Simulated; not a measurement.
# K2TeBr6, a composed functional: a self-consistent calculation at fixed positions

Program: an electronic-structure code (development build), plane waves with its own PAW datasets. The cell is strained, with displaced atoms. It was generated, and needn't be a real material.

## Input

Lengths are in Å, energies in eV and positions fractional. Keys for the starting density, mixing and convergence are left out.

```yaml
crystal:
  lattice:
    - [0.109849, 5.397397, 5.462314]
    - [5.335845, 0.055891, 5.516272]
    - [5.378576, 5.494085, 0.013161]
  atoms:
    - { symbol: K, position: [0.241789, 0.265746, 0.245229] }
    - { symbol: K, position: [0.762192, 0.751415, 0.760384] }
    - { symbol: Te, position: [0.021154, 0.993595, 0.996633] }
    - { symbol: Br, position: [0.745165, 0.274324, 0.235682] }
    - { symbol: Br, position: [0.254763, 0.755688, 0.235277] }
    - { symbol: Br, position: [0.234914, 0.742674, 0.763918] }
    - { symbol: Br, position: [0.759205, 0.260518, 0.745024] }
    - { symbol: Br, position: [0.248009, 0.249739, 0.75108] }
    - { symbol: Br, position: [0.739188, 0.770401, 0.249912] }
kpoints:
  mp_grid: { grid: [3, 3, 3], shift: [0.5, 0.5, 0.5] }
magnetization:
  spin_polarized: false
scf:
  occupations: { method: cold, width: 0.0117 }
  lower_state_search: "off"
hamiltonian:
  pseudopotentials: { kind: paw }
  xc: { exchange: { slater: 0.14, pbe: 0.86 }, correlation: vwn5 }
basis:
  ecutwfc: 420
```

## Result

- Free energy: -26950.2459 eV per cell, -2994.4718 eV per atom (its zero depends on the PAW datasets)
- Energy extrapolated to zero smearing: -26950.2459 eV per cell
- Valence electrons: 76
- k-points at the start of the run: 14
- Spin: not polarised

Electrons near each atom are the smooth valence density's integral over a sphere (radii in Å: K 1.40, Te 1.40, Br 1.40). The spheres may overlap, only waves up to 11 Å⁻¹ are summed, and the values aren't ionic charges.

| Atom | Electrons |
|---|---|
| K 1 | 7.77 |
| K 2 | 7.77 |
| Te 3 | 13.91 |
| Br 4 | 6.07 |
| Br 5 | 6.11 |
| Br 6 | 6.11 |
| Br 7 | 6.07 |
| Br 8 | 6.08 |
| Br 9 | 6.06 |

Long-wave Fourier components of the smooth valence density, as its integral over the cell times exp(-iG·r), in electrons:

| h k l | d, Å | Re | Im |
|---|---|---|---|
| 1 1 1 | 6.305 | 13.2 | -0.85 |
| 0 0 1 | 6.283 | 15.7 | 0.28 |
| 0 1 0 | 6.215 | 12.3 | 0.48 |
| 1 0 0 | 6.133 | 14.6 | -1.59 |
| 1 1 0 | 5.482 | 9.41 | -0.94 |
| 1 0 1 | 5.416 | 9.49 | -0.12 |
| 0 1 1 | 5.300 | 9.34 | 1.77 |
| 0 1 -1 | 3.868 | 14.6 | 0.78 |
| 1 1 2 | 3.843 | 14.6 | -2.36 |
| 2 1 1 | 3.838 | 14.3 | -2.29 |
| 1 2 1 | 3.835 | 14.6 | -1.60 |
| 1 0 -1 | 3.787 | 14.6 | -3.32 |
| 1 -1 0 | 3.735 | 14.3 | -1.56 |
| 2 2 1 | 3.305 | 9.70 | -1.84 |

This state isn't known to be the ground state.
